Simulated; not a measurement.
# BeCl4, PBE: a self-consistent calculation at fixed positions

Program: an electronic-structure code (development build), plane waves with its own PAW datasets. The system is an isolated atom, molecule or cluster in a periodic box.

## Input

Lengths are in Å, energies in eV and positions fractional. Keys for the starting density, mixing and convergence are left out.

```yaml
crystal:
  lattice:
    - [10.492097, 0.0, 0.0]
    - [0.0, 10.492097, 0.0]
    - [0.0, 0.0, 10.492097]
  atoms:
    - { symbol: Be, position: [0.5, 0.5, 0.5] }
    - { symbol: Cl, position: [0.607082072, 0.607082072, 0.607082072] }
    - { symbol: Cl, position: [0.607082072, 0.392917928, 0.392917928] }
    - { symbol: Cl, position: [0.392917928, 0.607082072, 0.392917928] }
    - { symbol: Cl, position: [0.392917928, 0.392917928, 0.607082072] }
kpoints:
  mp_grid: { grid: [1, 1, 1], shift: [0.0, 0.0, 0.0] }
magnetization:
  spin_polarized: false
scf:
  occupations: { method: fermi_dirac, width: 0.0743 }
  lower_state_search: "off"
hamiltonian:
  pseudopotentials: { kind: paw }
  xc: pbe
basis:
  ecutwfc: 420
```

## Result

- Free energy: -4412.7627 eV per cell, -882.5525 eV per atom (its zero depends on the PAW datasets)
- Energy extrapolated to zero smearing: -4412.6167 eV per cell
- Valence electrons: 30
- k-points at the start of the run: 1
- Spin: not polarised

Electrons near each atom are the smooth valence density's integral over a sphere (radii in Å: Be 1.31, Cl 1.28). The spheres may overlap, only waves up to 11 Å⁻¹ are summed, and the values aren't ionic charges.

| Atom | Electrons |
|---|---|
| Be 1 | 3.14 |
| Cl 2 | 6.09 |
| Cl 3 | 6.09 |
| Cl 4 | 6.09 |
| Cl 5 | 6.09 |

Long-wave Fourier components of the smooth valence density, as its integral over the cell times exp(-iG·r), in electrons:

| h k l | d, Å | Re | Im |
|---|---|---|---|
| 0 0 1 | 10.492 | -22.4 | 0.00 |
| 0 1 0 | 10.492 | -22.4 | 0.00 |
| 1 0 0 | 10.492 | -22.4 | 0.00 |
| 0 1 1 | 7.419 | 16.8 | 0.00 |
| 0 1 -1 | 7.419 | 16.8 | 0.00 |
| 1 0 1 | 7.419 | 16.8 | 0.00 |
| 1 0 -1 | 7.419 | 16.8 | 0.00 |
| 1 1 0 | 7.419 | 16.8 | 0.00 |
| 1 -1 0 | 7.419 | 16.8 | 0.00 |
| 1 1 1 | 6.058 | -12.6 | -5.67 |
| 1 1 -1 | 6.058 | -12.6 | 5.67 |
| 1 -1 1 | 6.058 | -12.6 | 5.67 |
| 1 -1 -1 | 6.058 | -12.6 | -5.67 |
| 0 0 2 | 5.246 | 6.22 | 0.00 |

This state isn't known to be the ground state.
